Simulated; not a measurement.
# Rh3Pa, r2SCAN: a self-consistent calculation at fixed positions

Program: an electronic-structure code (development build), plane waves with its own PAW datasets. The cell is strained, with displaced atoms. It was generated, and needn't be a real material.

## Input

Lengths are in Å, energies in eV and positions fractional. Keys for the starting density, mixing and convergence are left out.

```yaml
crystal:
  lattice:
    - [3.927681, 0.073934, -0.030492]
    - [0.073934, 4.089067, 0.091763]
    - [-0.030492, 0.091763, 4.005933]
  atoms:
    - { symbol: Rh, position: [0.008141, 0.518666, 0.502487] }
    - { symbol: Rh, position: [0.500993, 0.996901, 0.51054] }
    - { symbol: Rh, position: [0.498754, 0.499084, 0.002324] }
    - { symbol: Pa, position: [0.001173, 0.001309, 0.999798] }
kpoints:
  mp_grid: { grid: [5, 5, 5], shift: [0.0, 0.5, 0.0] }
magnetization:
  spin_polarized: false
scf:
  occupations: { method: fermi_dirac }
  lower_state_search: "off"
hamiltonian:
  pseudopotentials: { kind: paw }
  xc: r2scan
basis:
  ecutwfc: 500
```

## Result

- Free energy: -32906.9922 eV per cell, -8226.7481 eV per atom (its zero depends on the PAW datasets)
- Energy extrapolated to zero smearing: -32906.9382 eV per cell
- Valence electrons: 64
- k-points at the start of the run: 63
- Spin: not polarised

Electrons near each atom are the smooth valence density's integral over a sphere (radii in Å: Rh 1.40, Pa 1.40). The spheres may overlap, only waves up to 11 Å⁻¹ are summed, and the values aren't ionic charges.

| Atom | Electrons |
|---|---|
| Rh 1 | 16.50 |
| Rh 2 | 16.53 |
| Rh 3 | 16.51 |
| Pa 4 | 9.98 |

Long-wave Fourier components of the smooth valence density, as its integral over the cell times exp(-iG·r), in electrons:

| h k l | d, Å | Re | Im |
|---|---|---|---|
| 0 1 0 | 4.084 | -5.80 | 1.67 |
| 0 0 1 | 4.003 | -5.87 | 0.89 |
| 1 0 0 | 3.925 | -5.94 | -0.73 |
| 0 1 1 | 2.926 | -6.15 | -0.83 |
| 1 1 0 | 2.884 | -5.92 | 1.69 |
| 1 0 -1 | 2.826 | -6.06 | 0.70 |
| 0 1 -1 | 2.795 | -6.06 | -2.14 |
| 1 0 1 | 2.780 | -6.03 | -0.02 |
| 1 -1 0 | 2.779 | -6.01 | -0.40 |
| 1 1 1 | 2.363 | 27.7 | -2.03 |
| 1 -1 -1 | 2.330 | 27.2 | 1.14 |
| 1 1 -1 | 2.318 | 27.0 | -0.41 |
| 1 -1 1 | 2.238 | 25.7 | -0.42 |
| 0 2 0 | 2.042 | 22.1 | -1.28 |

This state isn't known to be the ground state.
